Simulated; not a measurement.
# Rb2Br6Be, r2SCAN: a self-consistent calculation at fixed positions

Program: an electronic-structure code (development build), plane waves with its own PAW datasets. The cell is a known structure type with other elements put in, then strained and with its atoms displaced. It was generated, and needn't be a real material.

## Input

Lengths are in Å, energies in eV and positions fractional. Keys for the starting density, mixing and convergence are left out.

```yaml
crystal:
  lattice:
    - [0.079352, 5.231637, 5.283093]
    - [5.401561, 0.043253, 5.319192]
    - [5.306325, 5.1725, 0.138489]
  atoms:
    - { symbol: Rb, position: [0.225903, 0.226421, 0.300208] }
    - { symbol: Rb, position: [0.823317, 0.730207, 0.763474] }
    - { symbol: Br, position: [0.764631, 0.270359, 0.219246] }
    - { symbol: Br, position: [0.245146, 0.763545, 0.218026] }
    - { symbol: Br, position: [0.276416, 0.743462, 0.785091] }
    - { symbol: Br, position: [0.774379, 0.256388, 0.750735] }
    - { symbol: Br, position: [0.27021, 0.209263, 0.766922] }
    - { symbol: Br, position: [0.734288, 0.805547, 0.218469] }
    - { symbol: Be, position: [0.012051, 0.040081, 0.993125] }
kpoints:
  mp_grid: { grid: [3, 3, 3], shift: [0.5, 0.5, 0.5] }
magnetization:
  spin_polarized: false
scf:
  occupations: { method: fermi_dirac }
  lower_state_search: "off"
hamiltonian:
  pseudopotentials: { kind: paw }
  xc: r2scan
basis:
  ecutwfc: 500
```

## Result

- Free energy: -23415.7884 eV per cell, -2601.7543 eV per atom (its zero depends on the PAW datasets)
- Energy extrapolated to zero smearing: -23415.6096 eV per cell
- Valence electrons: 62
- k-points at the start of the run: 14
- Spin: not polarised

Electrons near each atom are the smooth valence density's integral over a sphere (radii in Å: Rb 1.40, Br 1.40, Be 1.31). The spheres may overlap, only waves up to 11 Å⁻¹ are summed, and the values aren't ionic charges.

| Atom | Electrons |
|---|---|
| Rb 1 | 7.45 |
| Rb 2 | 7.45 |
| Br 3 | 6.04 |
| Br 4 | 6.00 |
| Br 5 | 5.96 |
| Br 6 | 6.00 |
| Br 7 | 6.07 |
| Br 8 | 5.96 |
| Be 9 | 1.56 |

Long-wave Fourier components of the smooth valence density, as its integral over the cell times exp(-iG·r), in electrons:

| h k l | d, Å | Re | Im |
|---|---|---|---|
| 1 1 1 | 6.152 | 2.62 | -0.16 |
| 0 1 0 | 6.083 | 4.10 | -0.50 |
| 1 0 0 | 6.031 | 4.84 | -0.70 |
| 0 0 1 | 5.939 | 4.86 | 0.53 |
| 0 1 1 | 5.312 | -1.54 | 1.56 |
| 1 1 0 | 5.229 | -1.02 | -2.65 |
| 1 0 1 | 5.180 | -1.00 | 2.98 |
| 1 2 1 | 3.790 | 3.44 | 0.33 |
| 2 1 1 | 3.717 | 1.07 | -5.12 |
| 1 -1 0 | 3.715 | 1.83 | -1.84 |
| 1 1 2 | 3.702 | 3.13 | -3.26 |
| 1 0 -1 | 3.666 | 2.31 | 0.47 |
| 0 1 -1 | 3.644 | 3.13 | 4.80 |
| 1 2 2 | 3.224 | 2.28 | -0.13 |

This state isn't known to be the ground state.
